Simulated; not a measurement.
# Pt2Tm2Cd2Te6, PBE: a self-consistent calculation at fixed positions

Program: an electronic-structure code (development build), plane waves with its own PAW datasets. The cell is a known structure type with other elements put in, then strained and with its atoms displaced. It was generated, and needn't be a real material.

## Input

Lengths are in Å, energies in eV and positions fractional. Keys for the starting density, mixing and convergence are left out.

```yaml
crystal:
  lattice:
    - [4.150577, 0.002807, -0.01938]
    - [2.069991, -7.706644, -0.014068]
    - [0.050856, -0.006087, -10.940815]
  atoms:
    - { symbol: Pt, position: [0.230241, 0.504351, 0.231806] }
    - { symbol: Pt, position: [0.743675, 0.557751, 0.729697] }
    - { symbol: Tm, position: [0.015996, 0.004583, 0.523834] }
    - { symbol: Tm, position: [0.952841, 0.008913, 0.999087] }
    - { symbol: Cd, position: [0.48914, 0.094257, 0.760678] }
    - { symbol: Cd, position: [0.503164, 0.948027, 0.244083] }
    - { symbol: Te, position: [0.366656, 0.237558, 0.533112] }
    - { symbol: Te, position: [0.702089, 0.748597, 0.036638] }
    - { symbol: Te, position: [0.613642, 0.734384, 0.440086] }
    - { symbol: Te, position: [0.33487, 0.234181, 0.973608] }
    - { symbol: Te, position: [0.040804, 0.891074, 0.737012] }
    - { symbol: Te, position: [0.93604, 0.159762, 0.238345] }
kpoints:
  mp_grid: { grid: [5, 3, 2], shift: [0.0, 0.5, 0.5] }
magnetization:
  spin_polarized: false
scf:
  occupations: { method: fermi_dirac }
  lower_state_search: "off"
hamiltonian:
  pseudopotentials: { kind: paw }
  xc: pbe
basis:
  ecutwfc: 420
```

## Result

- Free energy: -109253.3450 eV per cell, -9104.4454 eV per atom (its zero depends on the PAW datasets)
- Energy extrapolated to zero smearing: -109252.8974 eV per cell
- Valence electrons: 218
- k-points at the start of the run: 15
- Spin: not polarised

Electrons near each atom are the smooth valence density's integral over a sphere (radii in Å: Pt 1.40, Tm 1.40, Cd 1.40, Te 1.40). The spheres may overlap, only waves up to 11 Å⁻¹ are summed, and the values aren't ionic charges.

| Atom | Electrons |
|---|---|
| Pt 1 | 16.50 |
| Pt 2 | 16.50 |
| Tm 3 | 21.24 |
| Tm 4 | 21.25 |
| Cd 5 | 19.09 |
| Cd 6 | 18.97 |
| Te 7 | 14.24 |
| Te 8 | 14.15 |
| Te 9 | 14.06 |
| Te 10 | 14.29 |
| Te 11 | 14.43 |
| Te 12 | 14.21 |

Long-wave Fourier components of the smooth valence density, as its integral over the cell times exp(-iG·r), in electrons:

| h k l | d, Å | Re | Im |
|---|---|---|---|
| 0 0 1 | 10.941 | 2.68 | -0.06 |
| 0 1 0 | 7.708 | 63.6 | -2.93 |
| 0 1 1 | 6.305 | 6.70 | 3.69 |
| 0 1 -1 | 6.298 | -0.61 | -9.05 |
| 0 0 2 | 5.470 | -4.98 | -14.0 |
| 0 1 2 | 4.463 | 18.5 | -4.80 |
| 0 1 -2 | 4.459 | 21.0 | -1.89 |
| 1 0 0 | 4.009 | 1.19 | 4.45 |
| 1 1 0 | 4.006 | -15.9 | 2.97 |
| 0 2 0 | 3.854 | 29.5 | -23.0 |
| 1 0 1 | 3.775 | -4.06 | 9.15 |
| 1 1 1 | 3.773 | -11.2 | 15.7 |
| 1 0 -1 | 3.754 | 12.7 | 3.99 |
| 1 1 -1 | 3.751 | -2.83 | 8.68 |

This state isn't known to be the ground state.
